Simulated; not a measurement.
# AuHfCl3, a composed functional: a self-consistent calculation at fixed positions

Program: an electronic-structure code (development build), plane waves with its own PAW datasets. The cell is a known structure type with other elements put in, then strained and with its atoms displaced. It was generated, and needn't be a real material.

## Input

Lengths are in Å, energies in eV and positions fractional. Keys for the starting density, mixing and convergence are left out.

```yaml
crystal:
  lattice:
    - [5.0913, -0.018178, -0.006691]
    - [-0.018178, 5.07129, 0.007998]
    - [-0.006691, 0.007998, 5.110703]
  atoms:
    - { symbol: Au, position: [0.475148, 0.498197, 0.490222] }
    - { symbol: Hf, position: [0.00128, 0.996497, 0.998673] }
    - { symbol: Cl, position: [0.508088, 0.47598, 0.012039] }
    - { symbol: Cl, position: [0.000686, 0.506756, 0.50258] }
    - { symbol: Cl, position: [0.50484, 0.006596, 0.502372] }
kpoints:
  mp_grid: { grid: [4, 4, 4], shift: [0.0, 0.5, 0.5] }
magnetization:
  spin_polarized: false
scf:
  occupations: { method: fermi_dirac }
  lower_state_search: "off"
hamiltonian:
  pseudopotentials: { kind: paw }
  xc: { exchange: r2scan, correlation: pbesol }
basis:
  ecutwfc: 500
```

## Result

- Free energy: -32179.8277 eV per cell, -6435.9655 eV per atom (its zero depends on the PAW datasets)
- Energy extrapolated to zero smearing: -32179.6866 eV per cell
- Valence electrons: 66
- k-points at the start of the run: 32
- Spin: not polarised

Electrons near each atom are the smooth valence density's integral over a sphere (radii in Å: Au 1.40, Hf 1.40, Cl 1.28). The spheres may overlap, only waves up to 11 Å⁻¹ are summed, and the values aren't ionic charges.

| Atom | Electrons |
|---|---|
| Au 1 | 17.86 |
| Hf 2 | 23.38 |
| Cl 3 | 6.24 |
| Cl 4 | 6.25 |
| Cl 5 | 6.24 |

Long-wave Fourier components of the smooth valence density, as its integral over the cell times exp(-iG·r), in electrons:

| h k l | d, Å | Re | Im |
|---|---|---|---|
| 0 0 1 | 5.111 | 0.38 | -1.03 |
| 1 0 0 | 5.091 | 0.55 | -2.20 |
| 0 1 0 | 5.071 | 0.43 | -0.53 |
| 1 0 -1 | 3.612 | 28.1 | 0.74 |
| 1 -1 0 | 3.606 | 27.9 | 0.28 |
| 0 1 1 | 3.605 | 28.1 | 1.20 |
| 1 0 1 | 3.602 | 27.8 | 3.35 |
| 0 1 -1 | 3.594 | 28.1 | -1.40 |
| 1 1 0 | 3.580 | 27.8 | 3.44 |
| 1 -1 -1 | 2.952 | 15.7 | -1.78 |
| 1 -1 1 | 2.941 | 15.8 | -3.61 |
| 1 1 1 | 2.933 | 15.9 | -2.66 |
| 1 1 -1 | 2.932 | 15.6 | -0.83 |
| 0 0 2 | 2.555 | 33.5 | 0.94 |

This state isn't known to be the ground state.
